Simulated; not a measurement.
# Ho2Ga6, PBE +U: a self-consistent calculation at fixed positions

Program: an electronic-structure code (development build), plane waves with its own PAW datasets. The cell matches entry 1523404 of the Crystallography Open Database, at 0.965 times its volume per atom.

## Input

Lengths are in Å, energies in eV and positions fractional. Keys for the starting density, mixing and convergence are left out.

```yaml
crystal:
  lattice:
    - [4.18450731, 0.0, 0.0]
    - [0.0, 8.36901461, 0.0]
    - [0.0, 0.0, 4.18450731]
  atoms:
    - { symbol: Ho, position: [0.0, 0.0, 0.0], spin: 4.0 }
    - { symbol: Ho, position: [0.0, 0.5, 0.0], spin: -4.0 }
    - { symbol: Ga, position: [0.0, 0.25, 0.5] }
    - { symbol: Ga, position: [0.0, 0.75, 0.5] }
    - { symbol: Ga, position: [0.5, 0.0, 0.5] }
    - { symbol: Ga, position: [0.5, 0.5, 0.5] }
    - { symbol: Ga, position: [0.5, 0.25, 0.0] }
    - { symbol: Ga, position: [0.5, 0.75, 0.0] }
kpoints:
  mp_grid: { grid: [4, 2, 4], shift: [0.0, 0.0, 0.0] }
magnetization:
  spin_polarized: true
scf:
  occupations: { method: gaussian, width: 0.1666 }
hamiltonian:
  pseudopotentials: { kind: paw }
  xc: pbe
  hubbard:
    projectors: all-electron-ortho-atomic
    sites: [{ species: Ho, l: f, u: 7.38, j: 0.5 }]
basis:
  ecutwfc: 420
```

## Result

- Free energy: -45340.8814 eV per cell, -5667.6102 eV per atom (its zero depends on the PAW datasets)
- Energy extrapolated to zero smearing: -45340.8535 eV per cell
- Valence electrons: 120
- k-points at the start of the run: 20 (the crystal's symmetry wasn't imposed)
- Spin: collinear
- Total spin moment of the cell: about 0.0 μB

Electrons near each atom are the smooth valence density's integral over a sphere (radii in Å: Ho 1.40, Ga 1.40). The spheres may overlap, only waves up to 11 Å⁻¹ are summed, and the values aren't ionic charges. The spin moments are the program's own, from other spheres that don't overlap.

| Atom | Electrons | Spin moment, μB |
|---|---|---|
| Ho 1 | 18.94 | 4.06 |
| Ho 2 | 18.94 | -4.06 |
| Ga 3 | 12.04 | 0.00 |
| Ga 4 | 12.04 | 0.00 |
| Ga 5 | 12.04 | 0.00 |
| Ga 6 | 12.04 | 0.00 |
| Ga 7 | 12.04 | 0.00 |
| Ga 8 | 12.04 | 0.00 |

Long-wave Fourier components of the smooth valence density, as its integral over the cell times exp(-iG·r), in electrons:

| h k l | d, Å | Re | Im |
|---|---|---|---|
| 0 0 1 | 4.184 | 11.3 | 0.00 |
| 1 0 0 | 4.184 | 11.3 | 0.00 |
| 0 2 0 | 4.184 | 11.3 | 0.00 |
| 1 0 1 | 2.959 | 8.38 | 0.00 |
| 1 0 -1 | 2.959 | 8.38 | 0.00 |
| 0 2 1 | 2.959 | 8.38 | 0.00 |
| 0 2 -1 | 2.959 | 8.38 | 0.00 |
| 1 2 0 | 2.959 | 8.38 | 0.00 |
| 1 -2 0 | 2.959 | 8.38 | 0.00 |
| 1 2 1 | 2.416 | 70.0 | 0.00 |
| 1 2 -1 | 2.416 | 70.0 | 0.00 |
| 1 -2 1 | 2.416 | 70.0 | 0.00 |
| 1 -2 -1 | 2.416 | 70.0 | 0.00 |
| 0 0 2 | 2.092 | 62.3 | 0.00 |

This state isn't known to be the ground state. An open f shell has many self-consistent states, and a run often ends in a higher one.
